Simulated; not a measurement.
# Zn4Ag4, PBE with spin-orbit coupling: a self-consistent calculation at fixed positions

Program: an electronic-structure code (development build), plane waves with its own PAW datasets. The cell is strained, with displaced atoms. It was generated, and needn't be a real material.

## Input

Lengths are in Å, energies in eV and positions fractional. Keys for the starting density, mixing and convergence are left out.

```yaml
crystal:
  lattice:
    - [6.432841, -0.015061, 0.026866]
    - [-0.015061, 6.001715, 0.059485]
    - [0.013433, 0.029742, 3.107487]
  atoms:
    - { symbol: Zn, position: [0.24608, 0.237802, 0.541097] }
    - { symbol: Zn, position: [0.263632, 0.76231, 0.427127] }
    - { symbol: Zn, position: [0.772107, 0.231014, 0.486741] }
    - { symbol: Zn, position: [0.741104, 0.75043, 0.490074] }
    - { symbol: Ag, position: [0.009616, 0.996765, 0.976446] }
    - { symbol: Ag, position: [0.002073, 0.527022, 0.01986] }
    - { symbol: Ag, position: [0.49653, 0.973687, 0.989325] }
    - { symbol: Ag, position: [0.493818, 0.466748, 0.008756] }
kpoints:
  mp_grid: { grid: [3, 3, 6], shift: [0.5, 0.5, 0.5] }
magnetization:
  noncollinear: true
  spin_orbit: true
scf:
  occupations: { method: cold, width: 0.0792 }
hamiltonian:
  pseudopotentials: { kind: paw_fr }
  xc: pbe
basis:
  ecutwfc: 420
```

## Result

- Free energy: -43647.8270 eV per cell, -5455.9784 eV per atom (its zero depends on the PAW datasets)
- Energy extrapolated to zero smearing: -43647.8272 eV per cell
- Valence electrons: 124
- k-points at the start of the run: 27
- Spin: spinor wavefunctions, with every site's spin moment under 0.01 μB

Electrons near each atom are the smooth valence density's integral over a sphere (radii in Å: Zn 1.40, Ag 1.40). The spheres may overlap, only waves up to 11 Å⁻¹ are summed, and the values aren't ionic charges.

| Atom | Electrons |
|---|---|
| Zn 1 | 11.44 |
| Zn 2 | 11.55 |
| Zn 3 | 11.33 |
| Zn 4 | 11.40 |
| Ag 5 | 18.31 |
| Ag 6 | 18.22 |
| Ag 7 | 18.31 |
| Ag 8 | 18.18 |

Long-wave Fourier components of the smooth valence density, as its integral over the cell times exp(-iG·r), in electrons:

| h k l | d, Å | Re | Im |
|---|---|---|---|
| 1 0 0 | 6.433 | 0.22 | -2.39 |
| 0 1 0 | 6.001 | 3.33 | 2.56 |
| 1 -1 0 | 4.399 | 0.38 | -1.39 |
| 1 1 0 | 4.377 | -0.03 | -0.24 |
| 2 0 0 | 3.216 | 18.3 | 2.17 |
| 0 0 1 | 3.107 | 18.3 | -2.42 |
| 0 2 0 | 3.000 | 14.7 | 3.60 |
| 2 -1 0 | 2.841 | -3.55 | -2.78 |
| 2 1 0 | 2.829 | -0.46 | 0.36 |
| 1 0 1 | 2.807 | -0.68 | -2.18 |
| 1 0 -1 | 2.788 | -0.18 | -3.02 |
| 0 1 1 | 2.781 | 3.49 | 6.68 |
| 0 1 -1 | 2.737 | -7.28 | -2.20 |
| 1 -2 0 | 2.724 | -1.27 | 11.0 |

This state isn't known to be the ground state.
